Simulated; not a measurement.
# MgTb, r2SCAN +U with spin-orbit coupling: a self-consistent calculation at fixed positions

Program: an electronic-structure code (development build), plane waves with its own PAW datasets. The cell is a known structure type with other elements put in, then strained and with its atoms displaced. It was generated, and needn't be a real material.

## Input

Lengths are in Å, energies in eV and positions fractional. Keys for the starting density, mixing and convergence are left out.

```yaml
crystal:
  lattice:
    - [3.700176, 0.040128, -0.050726]
    - [0.040128, 3.773925, -0.003792]
    - [-0.050726, -0.003792, 3.712914]
  atoms:
    - { symbol: Mg, position: [0.007428, 0.990701, 0.988492] }
    - { symbol: Tb, position: [0.498155, 0.50495, 0.498001] }
kpoints:
  mp_grid: { grid: [5, 5, 5], shift: [0.5, 0.5, 0.5] }
magnetization:
  noncollinear: true
  spin_orbit: true
scf:
  occupations: { method: fermi_dirac }
hamiltonian:
  pseudopotentials: { kind: paw_fr }
  xc: r2scan
  hubbard:
    projectors: all-electron-ortho-atomic
    sites: [{ species: Tb, l: f, u_eff: 1.09 }]
basis:
  ecutwfc: 500
```

## Result

- Free energy: -11858.2147 eV per cell, -5929.1073 eV per atom (its zero depends on the PAW datasets)
- Energy extrapolated to zero smearing: -11858.1450 eV per cell
- Valence electrons: 29
- k-points at the start of the run: 63
- Spin: spinor wavefunctions, with every site's spin moment under 0.01 μB

Electrons near each atom are the smooth valence density's integral over a sphere (radii in Å: Mg 1.40, Tb 1.40). The spheres may overlap, only waves up to 11 Å⁻¹ are summed, and the values aren't ionic charges.

| Atom | Electrons |
|---|---|
| Mg 1 | 9.03 |
| Tb 2 | 16.78 |

Eigenvalues of the Hubbard occupation matrices (spin and orbital together):

- Tb 2 4f: 0.06 0.06 0.07 0.07 0.07 0.07 1.00 1.00 1.00 1.00 1.00 1.00 1.00 1.00

Long-wave Fourier components of the smooth valence density, as its integral over the cell times exp(-iG·r), in electrons:

| h k l | d, Å | Re | Im |
|---|---|---|---|
| 0 1 0 | 3.773 | -5.59 | 0.88 |
| 0 0 1 | 3.712 | -5.52 | 0.40 |
| 1 0 0 | 3.699 | -5.49 | -0.52 |
| 1 1 0 | 2.670 | 17.2 | -0.12 |
| 1 0 -1 | 2.656 | 17.1 | -0.80 |
| 0 1 -1 | 2.648 | 17.1 | -0.55 |
| 0 1 1 | 2.644 | 17.0 | 0.68 |
| 1 -1 0 | 2.613 | 16.9 | -0.26 |
| 1 0 1 | 2.585 | 16.8 | 0.41 |
| 1 1 -1 | 2.189 | -2.68 | -0.08 |
| 1 -1 -1 | 2.155 | -2.65 | -1.31 |
| 1 1 1 | 2.146 | -2.55 | 0.56 |
| 1 -1 1 | 2.119 | -2.43 | -0.65 |
| 0 2 0 | 1.887 | 12.6 | 0.21 |

A later search on this cell and these settings reached a state 2783 meV per atom lower, so the state above isn't the ground state. An open f shell has many self-consistent states, and a run often ends in a higher one.
